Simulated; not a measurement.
# Pd4Tl4, r2SCAN: a self-consistent calculation at fixed positions

Program: an electronic-structure code (development build), plane waves with its own PAW datasets. The cell is disordered. It was generated, and needn't be a real material.

## Input

Lengths are in Å, energies in eV and positions fractional. Keys for the starting density, mixing and convergence are left out.

```yaml
crystal:
  lattice:
    - [6.557247, -0.415646, -2.126755]
    - [0.431444, 4.732653, -0.212992]
    - [-0.741034, -0.556602, 5.801755]
  atoms:
    - { symbol: Pd, position: [0.596617, 0.188794, 0.005311] }
    - { symbol: Pd, position: [0.797528, 0.560744, 0.843965] }
    - { symbol: Pd, position: [0.389086, 0.124043, 0.491266] }
    - { symbol: Pd, position: [0.077505, 0.698692, 0.353006] }
    - { symbol: Tl, position: [0.172531, 0.397746, 0.757371] }
    - { symbol: Tl, position: [0.797776, 0.052912, 0.496904] }
    - { symbol: Tl, position: [0.143585, 0.941107, 0.985342] }
    - { symbol: Tl, position: [0.502875, 0.58962, 0.338496] }
kpoints:
  mp_grid: { grid: [3, 4, 4], shift: [0.0, 0.0, 0.5] }
magnetization:
  spin_polarized: false
scf:
  occupations: { method: fermi_dirac }
  lower_state_search: "off"
hamiltonian:
  pseudopotentials: { kind: paw }
  xc: r2scan
basis:
  ecutwfc: 500
```

## Result

- Free energy: -73775.4855 eV per cell, -9221.9357 eV per atom (its zero depends on the PAW datasets)
- Energy extrapolated to zero smearing: -73775.4282 eV per cell
- Valence electrons: 124
- k-points at the start of the run: 24
- Spin: not polarised

Electrons near each atom are the smooth valence density's integral over a sphere (radii in Å: Pd 1.40, Tl 1.40). The spheres may overlap, only waves up to 11 Å⁻¹ are summed, and the values aren't ionic charges.

| Atom | Electrons |
|---|---|
| Pd 1 | 17.18 |
| Pd 2 | 17.20 |
| Pd 3 | 17.34 |
| Pd 4 | 17.21 |
| Tl 5 | 11.48 |
| Tl 6 | 11.43 |
| Tl 7 | 11.45 |
| Tl 8 | 11.42 |

Long-wave Fourier components of the smooth valence density, as its integral over the cell times exp(-iG·r), in electrons:

| h k l | d, Å | Re | Im |
|---|---|---|---|
| 1 0 0 | 6.271 | -2.45 | -0.88 |
| 0 0 1 | 5.279 | -5.72 | 1.42 |
| 1 0 -1 | 5.263 | 10.5 | 5.04 |
| 0 1 0 | 4.702 | -0.13 | -4.92 |
| 1 -1 0 | 3.808 | -10.5 | -30.9 |
| 0 1 -1 | 3.799 | -19.5 | 3.08 |
| 1 1 -1 | 3.747 | -4.36 | 11.0 |
| 1 1 0 | 3.717 | -5.06 | 18.5 |
| 1 0 1 | 3.400 | -6.04 | 17.6 |
| 2 0 -1 | 3.387 | -0.45 | -0.44 |
| 1 -1 -1 | 3.307 | -3.34 | -17.1 |
| 0 1 1 | 3.280 | 7.00 | -11.8 |
| 2 0 0 | 3.136 | -1.23 | -11.8 |
| 1 -1 1 | 2.909 | -4.34 | -6.98 |

This state isn't known to be the ground state.
